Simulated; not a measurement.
# K4ZnAs2, a composed functional: a self-consistent calculation at fixed positions

Program: an electronic-structure code (development build), plane waves with its own PAW datasets. The cell is strained, with displaced atoms. It was generated, and needn't be a real material.

## Input

Lengths are in Å, energies in eV and positions fractional. Keys for the starting density, mixing and convergence are left out.

```yaml
crystal:
  lattice:
    - [5.616734, -0.004935, -0.018112]
    - [2.803702, 4.873959, 0.05511]
    - [2.778621, 1.738326, 9.127657]
  atoms:
    - { symbol: K, position: [0.812736, 0.818251, 0.583229] }
    - { symbol: K, position: [0.191836, 0.190941, 0.364874] }
    - { symbol: K, position: [0.629714, 0.601868, 0.16547] }
    - { symbol: K, position: [0.335921, 0.38535, 0.854746] }
    - { symbol: Zn, position: [0.014233, 0.008821, 0.966856] }
    - { symbol: As, position: [0.875136, 0.90387, 0.285495] }
    - { symbol: As, position: [0.111604, 0.085204, 0.721533] }
kpoints:
  mp_grid: { grid: [4, 4, 2], shift: [0.5, 0.5, 0.5] }
magnetization:
  spin_polarized: false
scf:
  occupations: { method: fermi_dirac, width: 0.0215 }
  lower_state_search: "off"
hamiltonian:
  pseudopotentials: { kind: paw }
  xc: { exchange: r2scan, correlation: pbesol }
basis:
  ecutwfc: 500
```

## Result

- Free energy: -19257.1436 eV per cell, -2751.0205 eV per atom (its zero depends on the PAW datasets)
- Energy extrapolated to zero smearing: -19257.1436 eV per cell
- Valence electrons: 78
- k-points at the start of the run: 16
- Spin: not polarised

Electrons near each atom are the smooth valence density's integral over a sphere (radii in Å: K 1.40, Zn 1.40, As 1.40). The spheres may overlap, only waves up to 11 Å⁻¹ are summed, and the values aren't ionic charges.

| Atom | Electrons |
|---|---|
| K 1 | 7.89 |
| K 2 | 7.87 |
| K 3 | 7.85 |
| K 4 | 7.84 |
| Zn 5 | 11.18 |
| As 6 | 13.98 |
| As 7 | 14.11 |

Long-wave Fourier components of the smooth valence density, as its integral over the cell times exp(-iG·r), in electrons:

| h k l | d, Å | Re | Im |
|---|---|---|---|
| 0 0 1 | 9.113 | 2.00 | -0.20 |
| 1 0 0 | 4.810 | 26.1 | -1.04 |
| 1 1 1 | 4.794 | 23.3 | 1.05 |
| 0 1 0 | 4.778 | 26.6 | -0.36 |
| 0 1 1 | 4.630 | 8.57 | 0.02 |
| 1 1 0 | 4.571 | 6.56 | -0.59 |
| 1 0 1 | 4.562 | 15.8 | -0.10 |
| 0 0 2 | 4.556 | -16.9 | 6.63 |
| 1 0 -1 | 4.001 | -18.7 | -6.80 |
| 1 1 2 | 3.977 | -10.2 | 3.75 |
| 0 1 -1 | 3.921 | -15.5 | -5.27 |
| 0 1 2 | 3.686 | 7.47 | 5.99 |
| 1 1 -1 | 3.620 | 6.77 | -5.79 |
| 1 0 2 | 3.604 | 9.59 | 6.30 |

This state isn't known to be the ground state.
